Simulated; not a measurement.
# Li2Cu2O4, PBE +U with spin-orbit coupling: a self-consistent calculation at fixed positions

Program: an electronic-structure code (development build), plane waves with its own PAW datasets. The cell is a known structure type with other elements put in, at an estimated volume. It was generated, and needn't be a real material.

## Input

Lengths are in Å, energies in eV and positions fractional. Keys for the starting density, mixing and convergence are left out.

```yaml
crystal:
  lattice:
    - [1.420857, 2.460997, 0.0]
    - [-1.420857, 2.460997, 0.0]
    - [0.0, 0.0, 10.175109]
  atoms:
    - { symbol: Li, position: [0.0, 0.0, 0.0] }
    - { symbol: Li, position: [0.0, 0.0, 0.5] }
    - { symbol: Cu, position: [0.3333, 0.3334, 0.75], spin: 1, spin_axis: [0.0, 0.0, 1.0] }
    - { symbol: Cu, position: [0.6666, 0.6667, 0.25], spin: -1, spin_axis: [0.0, 0.0, 1.0] }
    - { symbol: O, position: [0.3333, 0.3334, 0.1285] }
    - { symbol: O, position: [0.6666, 0.6667, 0.6285] }
    - { symbol: O, position: [0.3333, 0.3334, 0.3715] }
    - { symbol: O, position: [0.6667, 0.6667, 0.8715] }
kpoints:
  mp_grid: { grid: [7, 7, 2], shift: [0.0, 0.0, 0.5] }
magnetization:
  noncollinear: true
  spin_orbit: true
scf:
  occupations: { method: fermi_dirac }
hamiltonian:
  pseudopotentials: { kind: paw_fr }
  xc: pbe
  hubbard:
    projectors: all-electron-ortho-atomic
    sites: [{ species: Cu, l: d, u_eff: 6.71 }]
basis:
  ecutwfc: 420
```

## Result

- Free energy: -15923.6361 eV per cell, -1990.4545 eV per atom (its zero depends on the PAW datasets)
- Energy extrapolated to zero smearing: -15923.5979 eV per cell
- Valence electrons: 68
- k-points at the start of the run: 98
- Spin: spinor wavefunctions
- Total spin moment of the cell: about (0.0, 0.0, 0.0) μB

Electrons near each atom are the smooth valence density's integral over a sphere (radii in Å: Li 1.40, Cu 1.40, O 0.95). The spheres may overlap, only waves up to 11 Å⁻¹ are summed, and the values aren't ionic charges. The spin moments are the program's own, under a smooth weight round each atom that overlaps its neighbours', so an atom can show some of a neighbour's spin and they needn't add up to the total.

| Atom | Electrons | Spin moment (x, y, z), μB |
|---|---|---|
| Li 1 | 3.39 | 0.00, 0.00, 0.00 |
| Li 2 | 3.39 | 0.00, 0.00, 0.00 |
| Cu 3 | 18.99 | 0.00, 0.00, 0.71 |
| Cu 4 | 18.99 | 0.00, 0.00, -0.71 |
| O 5 | 5.57 | 0.00, 0.00, -0.63 |
| O 6 | 5.57 | 0.00, 0.00, 0.63 |
| O 7 | 5.57 | 0.00, 0.00, -0.63 |
| O 8 | 5.57 | 0.00, 0.00, 0.63 |

Eigenvalues of the Hubbard occupation matrices (spin and orbital together):

- Cu 3 3d: 0.65 0.76 0.99 0.99 0.99 1.00 1.00 1.00 1.00 1.00
- Cu 4 3d: 0.65 0.76 0.99 0.99 0.99 1.00 1.00 1.00 1.00 1.00

Long-wave Fourier components of the smooth valence density, as its integral over the cell times exp(-iG·r), in electrons:

| h k l | d, Å | Re | Im |
|---|---|---|---|
| 0 0 2 | 5.088 | -30.2 | 0.00 |
| 0 0 4 | 2.544 | 14.5 | 0.00 |
| 1 1 0 | 2.461 | -17.3 | 0.00 |
| 0 1 0 | 2.461 | -17.3 | 0.01 |
| 1 0 0 | 2.461 | -17.3 | -0.01 |
| 1 1 1 | 2.392 | -13.1 | 0.00 |
| 1 1 -1 | 2.392 | 13.1 | 0.00 |
| 0 1 1 | 2.392 | 13.1 | 0.00 |
| 0 1 -1 | 2.392 | -13.1 | 0.00 |
| 1 0 1 | 2.392 | 13.1 | 0.01 |
| 1 0 -1 | 2.392 | -13.1 | 0.00 |
| 1 1 2 | 2.215 | 15.7 | 0.00 |
| 1 1 -2 | 2.215 | 15.7 | 0.00 |
| 0 1 2 | 2.215 | 15.7 | 0.00 |

This state isn't known to be the ground state.
